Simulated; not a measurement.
# Na2H4Si2, r2SCAN: a self-consistent calculation at fixed positions

Program: an electronic-structure code (development build), plane waves with its own PAW datasets. The cell is a known structure type with other elements put in, then strained and with its atoms displaced. It was generated, and needn't be a real material.

## Input

Lengths are in Å, energies in eV and positions fractional. Keys for the starting density, mixing and convergence are left out.

```yaml
crystal:
  lattice:
    - [-2.506214, 2.37905, 3.275244]
    - [2.187456, -2.435841, 3.088528]
    - [2.394934, 2.324561, -3.315721]
  atoms:
    - { symbol: Na, position: [0.494098, 0.523427, 0.018548] }
    - { symbol: Na, position: [0.215993, 0.717871, 0.481856] }
    - { symbol: H, position: [0.408595, 0.269551, 0.417539] }
    - { symbol: H, position: [0.777284, 0.090546, 0.120196] }
    - { symbol: H, position: [0.868569, 0.019885, 0.618886] }
    - { symbol: H, position: [0.038447, 0.625401, 0.901043] }
    - { symbol: Si, position: [0.038584, 0.070217, 0.052058] }
    - { symbol: Si, position: [0.767805, 0.258219, 0.536698] }
kpoints:
  mp_grid: { grid: [5, 5, 6], shift: [0.5, 0.5, 0.5] }
magnetization:
  spin_polarized: false
scf:
  occupations: { method: fermi_dirac }
  lower_state_search: "off"
hamiltonian:
  pseudopotentials: { kind: paw }
  xc: r2scan
basis:
  ecutwfc: 500
```

## Result

- Free energy: -4310.5965 eV per cell, -538.8246 eV per atom (its zero depends on the PAW datasets)
- Energy extrapolated to zero smearing: -4310.5695 eV per cell
- Valence electrons: 30
- k-points at the start of the run: 75
- Spin: not polarised

Electrons near each atom are the smooth valence density's integral over a sphere (radii in Å: Na 1.40, H 0.66, Si 1.40). The spheres may overlap, only waves up to 11 Å⁻¹ are summed, and the values aren't ionic charges.

| Atom | Electrons |
|---|---|
| Na 1 | 8.64 |
| Na 2 | 8.69 |
| H 3 | 0.86 |
| H 4 | 0.80 |
| H 5 | 0.89 |
| H 6 | 0.82 |
| Si 7 | 4.22 |
| Si 8 | 4.41 |

Long-wave Fourier components of the smooth valence density, as its integral over the cell times exp(-iG·r), in electrons:

| h k l | d, Å | Re | Im |
|---|---|---|---|
| 1 0 -1 | 3.892 | -4.92 | 3.73 |
| 0 1 -1 | 3.814 | -4.65 | -4.34 |
| 1 0 0 | 3.737 | -2.97 | -5.27 |
| 0 1 0 | 3.538 | -6.29 | 4.83 |
| 1 -1 0 | 3.357 | -0.17 | 1.97 |
| 0 0 1 | 3.195 | -0.04 | -1.64 |
| 1 1 -1 | 3.170 | 0.11 | -2.56 |
| 2 0 -1 | 2.375 | 12.0 | 1.45 |
| 1 1 -2 | 2.352 | 12.4 | 3.70 |
| 1 -1 1 | 2.349 | 11.4 | 0.99 |
| 1 -1 -1 | 2.281 | 10.7 | 1.63 |
| 0 2 -1 | 2.240 | 11.7 | -0.72 |
| 1 1 0 | 2.161 | 11.2 | 3.13 |
| 2 -1 -1 | 2.038 | -4.43 | -7.87 |

This state isn't known to be the ground state.
